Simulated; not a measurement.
# HoAl3, PBE: a self-consistent calculation at fixed positions

Program: an electronic-structure code (development build), plane waves with its own PAW datasets. The cell is a known structure type with other elements put in, at an estimated volume. It was generated, and needn't be a real material.

## Input

Lengths are in Å, energies in eV and positions fractional. Keys for the starting density, mixing and convergence are left out.

```yaml
crystal:
  lattice:
    - [3.993608, 0.0, 0.0]
    - [0.0, 3.993608, 0.0]
    - [0.0, 0.0, 3.993608]
  atoms:
    - { symbol: Ho, position: [0.0, 0.0, 0.0] }
    - { symbol: Al, position: [0.0, 0.5, 0.5] }
    - { symbol: Al, position: [0.5, 0.0, 0.5] }
    - { symbol: Al, position: [0.5, 0.5, 0.0] }
kpoints:
  mp_grid: { grid: [5, 5, 5], shift: [0.0, 0.0, 0.0] }
magnetization:
  spin_polarized: false
scf:
  occupations: { method: cold, width: 0.2611 }
  lower_state_search: "off"
hamiltonian:
  pseudopotentials: { kind: paw }
  xc: pbe
basis:
  ecutwfc: 420
```

## Result

- Free energy: -12930.0884 eV per cell, -3232.5221 eV per atom (its zero depends on the PAW datasets)
- Energy extrapolated to zero smearing: -12930.0648 eV per cell
- Valence electrons: 30
- k-points at the start of the run: 10
- Spin: not polarised

Electrons near each atom are the smooth valence density's integral over a sphere (radii in Å: Ho 1.40, Al 1.40). The spheres may overlap, only waves up to 11 Å⁻¹ are summed, and the values aren't ionic charges.

| Atom | Electrons |
|---|---|
| Ho 1 | 19.41 |
| Al 2 | 2.36 |
| Al 3 | 2.36 |
| Al 4 | 2.36 |

Long-wave Fourier components of the smooth valence density, as its integral over the cell times exp(-iG·r), in electrons:

| h k l | d, Å | Re | Im |
|---|---|---|---|
| 0 0 1 | 3.994 | 14.9 | 0.00 |
| 0 1 0 | 3.994 | 14.9 | 0.00 |
| 1 0 0 | 3.994 | 14.9 | 0.00 |
| 0 1 1 | 2.824 | 12.5 | 0.00 |
| 0 1 -1 | 2.824 | 12.5 | 0.00 |
| 1 0 1 | 2.824 | 12.5 | 0.00 |
| 1 0 -1 | 2.824 | 12.5 | 0.00 |
| 1 1 0 | 2.824 | 12.5 | 0.00 |
| 1 -1 0 | 2.824 | 12.5 | 0.00 |
| 1 1 1 | 2.306 | 10.9 | 0.00 |
| 1 1 -1 | 2.306 | 10.9 | 0.00 |
| 1 -1 1 | 2.306 | 10.9 | 0.00 |
| 1 -1 -1 | 2.306 | 10.9 | 0.00 |
| 0 0 2 | 1.997 | 8.90 | 0.00 |

This state isn't known to be the ground state.
